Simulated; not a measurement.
# CrS2LiYTl, r2SCAN: a self-consistent calculation at fixed positions

Program: an electronic-structure code (development build), plane waves with its own PAW datasets. The cell is a stack of two films. It was generated, and needn't be a real material.

## Input

Lengths are in Å, energies in eV and positions fractional. Keys for the starting density, mixing and convergence are left out.

```yaml
crystal:
  lattice:
    - [3.514183, -0.005831, 0.021726]
    - [0.84804, -3.269797, 0.017307]
    - [0.061658, -0.036691, 9.916718]
  atoms:
    - { symbol: Cr, position: [0.947564, 0.051542, 0.174531] }
    - { symbol: S, position: [0.290445, 0.393943, 0.291727] }
    - { symbol: S, position: [0.648, 0.77136, 0.059225] }
    - { symbol: Li, position: [0.9444, 0.063111, 0.423802] }
    - { symbol: "Y", position: [0.613104, 0.278626, 0.881837] }
    - { symbol: Tl, position: [0.122512, 0.815754, 0.676929] }
kpoints:
  mp_grid: { grid: [5, 6, 2], shift: [0.5, 0.0, 0.5] }
magnetization:
  spin_polarized: false
scf:
  occupations: { method: fermi_dirac, width: 0.0251 }
  lower_state_search: "off"
hamiltonian:
  pseudopotentials: { kind: paw }
  xc: r2scan
basis:
  ecutwfc: 500
```

## Result

- Free energy: -20719.1978 eV per cell, -3453.1996 eV per atom (its zero depends on the PAW datasets)
- Energy extrapolated to zero smearing: -20719.1924 eV per cell
- Valence electrons: 53
- k-points at the start of the run: 30
- Spin: not polarised

Electrons near each atom are the smooth valence density's integral over a sphere (radii in Å: Cr 1.40, S 1.32, Li 1.40, Y 1.40, Tl 1.40). The spheres may overlap, only waves up to 11 Å⁻¹ are summed, and the values aren't ionic charges.

| Atom | Electrons |
|---|---|
| Cr 1 | 13.93 |
| S 2 | 5.51 |
| S 3 | 5.96 |
| Li 4 | 2.92 |
| Y 5 | 9.19 |
| Tl 6 | 11.42 |

Long-wave Fourier components of the smooth valence density, as its integral over the cell times exp(-iG·r), in electrons:

| h k l | d, Å | Re | Im |
|---|---|---|---|
| 0 0 1 | 9.916 | 9.42 | -2.89 |
| 0 0 2 | 4.958 | -11.6 | -8.46 |
| 1 0 0 | 3.400 | 9.86 | 1.90 |
| 0 0 3 | 3.305 | -2.56 | 2.17 |
| 0 1 0 | 3.268 | 11.3 | -1.51 |
| 1 0 1 | 3.226 | -1.02 | 3.11 |
| 1 0 -1 | 3.206 | -7.68 | 14.8 |
| 0 1 1 | 3.111 | -4.44 | -9.49 |
| 0 1 -1 | 3.097 | 7.64 | 0.51 |
| 1 0 2 | 2.817 | -10.1 | -7.13 |
| 1 0 -2 | 2.791 | -5.30 | 17.2 |
| 0 1 2 | 2.738 | 5.77 | -9.17 |
| 1 1 0 | 2.725 | 17.0 | 6.18 |
| 0 1 -2 | 2.720 | -13.2 | 9.56 |

This state isn't known to be the ground state.
